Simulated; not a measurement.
# CrKP2S7Se, r2SCAN: a self-consistent calculation at fixed positions

Program: an electronic-structure code (development build), plane waves with its own PAW datasets. The cell is a crystal's, with a point defect. It was generated, and needn't be a real material.

## Input

Lengths are in Å, energies in eV and positions fractional. Keys for the starting density, mixing and convergence are left out.

```yaml
crystal:
  lattice:
    - [4.475705, 4.973669, 0.138043]
    - [4.587751, -5.073205, -0.015464]
    - [0.841979, -0.110238, -6.550374]
  atoms:
    - { symbol: Cr, position: [0.484738, 0.498054, 0.996365] }
    - { symbol: K, position: [0.11274, 0.893116, 0.488237] }
    - { symbol: P, position: [0.047841, 0.367278, 0.908524] }
    - { symbol: P, position: [0.643613, 0.94101, 0.08532] }
    - { symbol: S, position: [0.815079, 0.458676, 0.769844] }
    - { symbol: S, position: [0.512106, 0.169488, 0.242092] }
    - { symbol: S, position: [0.53079, 0.848889, 0.823612] }
    - { symbol: S, position: [0.149676, 0.493279, 0.163318] }
    - { symbol: S, position: [0.305826, 0.363316, 0.736319] }
    - { symbol: S, position: [0.642868, 0.673803, 0.276705] }
    - { symbol: S, position: [0.987385, 0.030813, 0.004701] }
    - { symbol: Se, position: [0.725285, 0.16377, 0.576844] }
kpoints:
  mp_grid: { grid: [3, 3, 3], shift: [0.5, 0.0, 0.5] }
magnetization:
  spin_polarized: false
scf:
  occupations: { method: fermi_dirac }
  lower_state_search: "off"
hamiltonian:
  pseudopotentials: { kind: paw }
  xc: r2scan
basis:
  ecutwfc: 500
```

## Result

- Free energy: -18264.8161 eV per cell, -1522.0680 eV per atom (its zero depends on the PAW datasets)
- Energy extrapolated to zero smearing: -18264.6733 eV per cell
- Valence electrons: 91
- k-points at the start of the run: 14
- Spin: not polarised

Electrons near each atom are the smooth valence density's integral over a sphere (radii in Å: Cr 1.40, K 1.40, P 1.39, S 1.32, Se 1.40). The spheres may overlap, only waves up to 11 Å⁻¹ are summed, and the values aren't ionic charges.

| Atom | Electrons |
|---|---|
| Cr 1 | 13.14 |
| K 2 | 7.78 |
| P 3 | 5.42 |
| P 4 | 4.99 |
| S 5 | 5.48 |
| S 6 | 5.24 |
| S 7 | 5.39 |
| S 8 | 5.38 |
| S 9 | 5.49 |
| S 10 | 5.33 |
| S 11 | 5.23 |
| Se 12 | 14.78 |

Long-wave Fourier components of the smooth valence density, as its integral over the cell times exp(-iG·r), in electrons:

| h k l | d, Å | Re | Im |
|---|---|---|---|
| 0 1 0 | 6.765 | -3.37 | -11.6 |
| 1 0 0 | 6.644 | -12.5 | 11.6 |
| 0 0 1 | 6.559 | 8.25 | 6.59 |
| 1 -1 0 | 5.021 | 1.49 | 9.74 |
| 0 1 1 | 4.981 | -10.5 | 3.63 |
| 1 0 1 | 4.823 | -14.4 | -6.05 |
| 1 0 -1 | 4.526 | -5.09 | -9.88 |
| 1 1 0 | 4.502 | 15.3 | 8.87 |
| 0 1 -1 | 4.477 | -27.1 | 6.04 |
| 1 -1 -1 | 4.048 | 22.9 | 15.9 |
| 1 -1 1 | 3.929 | 15.0 | 4.53 |
| 1 1 1 | 3.926 | -3.60 | -1.41 |
| 1 1 -1 | 3.529 | -7.31 | -9.53 |
| 0 2 0 | 3.383 | 10.8 | 0.12 |

This state isn't known to be the ground state.
